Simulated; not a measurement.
# O8Cl6Sr2, a composed functional: a self-consistent calculation at fixed positions

Program: an electronic-structure code (development build), plane waves with its own PAW datasets. The cell is a known structure type with other elements put in, then strained and with its atoms displaced. It was generated, and needn't be a real material.

## Input

Lengths are in Å, energies in eV and positions fractional. Keys for the starting density, mixing and convergence are left out.

```yaml
crystal:
  lattice:
    - [5.381389, -0.0385, 0.134117]
    - [-2.724037, 4.925557, -0.045484]
    - [0.260584, 0.048404, 10.893004]
  atoms:
    - { symbol: O, position: [0.66442, 0.348575, 0.255105] }
    - { symbol: O, position: [0.346735, 0.695055, 0.750852] }
    - { symbol: Cl, position: [0.990382, 0.974805, 0.99529] }
    - { symbol: Cl, position: [0.017294, 0.02716, 0.492582] }
    - { symbol: O, position: [0.67586, 0.028722, 0.004527] }
    - { symbol: O, position: [0.322015, 0.328906, 0.502102] }
    - { symbol: O, position: [0.021426, 0.679144, 0.995425] }
    - { symbol: O, position: [0.719962, 0.032469, 0.500688] }
    - { symbol: O, position: [0.285144, 0.317172, 0.017379] }
    - { symbol: O, position: [0.979503, 0.653795, 0.501923] }
    - { symbol: Sr, position: [0.331507, 0.664277, 0.252904] }
    - { symbol: Sr, position: [0.645582, 0.325892, 0.73779] }
    - { symbol: Cl, position: [0.343059, 0.671428, 0.570946] }
    - { symbol: Cl, position: [0.358152, 0.677683, 0.926637] }
    - { symbol: Cl, position: [0.644205, 0.321108, 0.079638] }
    - { symbol: Cl, position: [0.652739, 0.295045, 0.428642] }
kpoints:
  mp_grid: { grid: [4, 4, 2], shift: [0.0, 0.0, 0.5] }
magnetization:
  spin_polarized: false
scf:
  occupations: { method: gaussian, width: 0.0316 }
  lower_state_search: "off"
hamiltonian:
  pseudopotentials: { kind: paw }
  xc: { exchange: rpbe, correlation: pbe }
basis:
  ecutwfc: 420
```

## Result

- Free energy: -18124.0216 eV per cell, -1132.7513 eV per atom (its zero depends on the PAW datasets)
- Energy extrapolated to zero smearing: -18124.0187 eV per cell
- Valence electrons: 110
- k-points at the start of the run: 16
- Spin: not polarised

Electrons near each atom are the smooth valence density's integral over a sphere (radii in Å: O 0.95, Cl 1.28, Sr 1.40). The spheres may overlap, only waves up to 11 Å⁻¹ are summed, and the values aren't ionic charges.

| Atom | Electrons |
|---|---|
| O 1 | 5.52 |
| O 2 | 5.49 |
| Cl 3 | 6.73 |
| Cl 4 | 7.12 |
| O 5 | 5.57 |
| O 6 | 5.68 |
| O 7 | 5.61 |
| O 8 | 5.78 |
| O 9 | 5.55 |
| O 10 | 5.49 |
| Sr 11 | 7.82 |
| Sr 12 | 7.82 |
| Cl 13 | 6.35 |
| Cl 14 | 6.37 |
| Cl 15 | 6.39 |
| Cl 16 | 6.49 |

Long-wave Fourier components of the smooth valence density, as its integral over the cell times exp(-iG·r), in electrons:

| h k l | d, Å | Re | Im |
|---|---|---|---|
| 0 0 1 | 10.883 | -1.25 | -0.84 |
| 0 0 2 | 5.441 | 32.0 | -1.44 |
| 0 1 0 | 4.906 | -9.73 | -2.26 |
| 1 -1 0 | 4.743 | -11.6 | 0.77 |
| 1 0 0 | 4.687 | -11.6 | -0.69 |
| 0 1 1 | 4.488 | -6.04 | 3.97 |
| 0 1 -1 | 4.457 | 8.22 | 1.58 |
| 1 -1 1 | 4.411 | -5.42 | -0.66 |
| 1 0 1 | 4.380 | 4.78 | -2.45 |
| 1 -1 -1 | 4.288 | 5.05 | 0.55 |
| 1 0 -1 | 4.233 | -5.24 | -1.06 |
| 0 1 2 | 3.661 | 12.3 | -0.92 |
| 1 -1 2 | 3.646 | 12.3 | 1.46 |
| 1 0 2 | 3.637 | 16.9 | 1.39 |

This state isn't known to be the ground state.
